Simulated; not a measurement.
# HgAg2I4, a composed functional: a self-consistent calculation at fixed positions

Program: an electronic-structure code (development build), plane waves with its own PAW datasets. The cell is strained, with displaced atoms. It was generated, and needn't be a real material.

## Input

Lengths are in Å, energies in eV and positions fractional. Keys for the starting density, mixing and convergence are left out.

```yaml
crystal:
  lattice:
    - [0.06671, 6.360263, -0.163874]
    - [6.499511, 0.06671, -0.060167]
    - [3.343273, 3.377347, -6.398661]
  atoms:
    - { symbol: Hg, position: [0.990798, 0.002271, 0.98714] }
    - { symbol: Ag, position: [0.505798, 0.524561, 0.006686] }
    - { symbol: I, position: [0.374894, 0.446102, 0.719643] }
    - { symbol: I, position: [0.618334, 0.099503, 0.284413] }
    - { symbol: I, position: [0.896346, 0.88811, 0.722589] }
    - { symbol: I, position: [0.136749, 0.66831, 0.241627] }
    - { symbol: Ag, position: [0.760138, 0.279729, 0.493983] }
kpoints:
  mp_grid: { grid: [3, 3, 3], shift: [0.5, 0.0, 0.0] }
magnetization:
  spin_polarized: false
scf:
  occupations: { method: fermi_dirac }
  lower_state_search: "off"
hamiltonian:
  pseudopotentials: { kind: paw }
  xc: { exchange: { rpw86: 0.79, b88: 0.21 }, correlation: pbe }
basis:
  ecutwfc: 420
```

## Result

- Free energy: -59386.2898 eV per cell, -8483.7557 eV per atom (its zero depends on the PAW datasets)
- Energy extrapolated to zero smearing: -59386.2897 eV per cell
- Valence electrons: 126
- k-points at the start of the run: 14
- Spin: not polarised

Electrons near each atom are the smooth valence density's integral over a sphere (radii in Å: Hg 1.40, Ag 1.40, I 1.40). The spheres may overlap, only waves up to 11 Å⁻¹ are summed, and the values aren't ionic charges.

| Atom | Electrons |
|---|---|
| Hg 1 | 18.54 |
| Ag 2 | 17.98 |
| I 3 | 15.05 |
| I 4 | 15.07 |
| I 5 | 15.09 |
| I 6 | 15.12 |
| Ag 7 | 18.01 |

Long-wave Fourier components of the smooth valence density, as its integral over the cell times exp(-iG·r), in electrons:

| h k l | d, Å | Re | Im |
|---|---|---|---|
| 0 0 1 | 6.280 | 9.85 | -0.05 |
| 0 1 1 | 5.814 | 0.90 | 15.9 |
| 1 0 1 | 5.790 | 2.77 | -13.1 |
| 0 1 0 | 5.729 | -0.45 | -5.49 |
| 1 0 0 | 5.555 | 1.54 | 15.5 |
| 1 1 1 | 4.589 | 15.6 | 1.61 |
| 1 -1 0 | 4.498 | 14.8 | 5.04 |
| 1 1 2 | 3.796 | 37.8 | -50.8 |
| 1 -1 1 | 3.699 | 35.2 | 49.4 |
| 1 1 0 | 3.620 | 51.1 | 38.6 |
| 1 -1 -1 | 3.616 | 45.6 | -42.3 |
| 1 0 2 | 3.581 | -6.12 | 17.0 |
| 0 1 2 | 3.548 | 2.57 | -10.2 |
| 0 1 -1 | 3.491 | 1.52 | 20.6 |

This state isn't known to be the ground state.
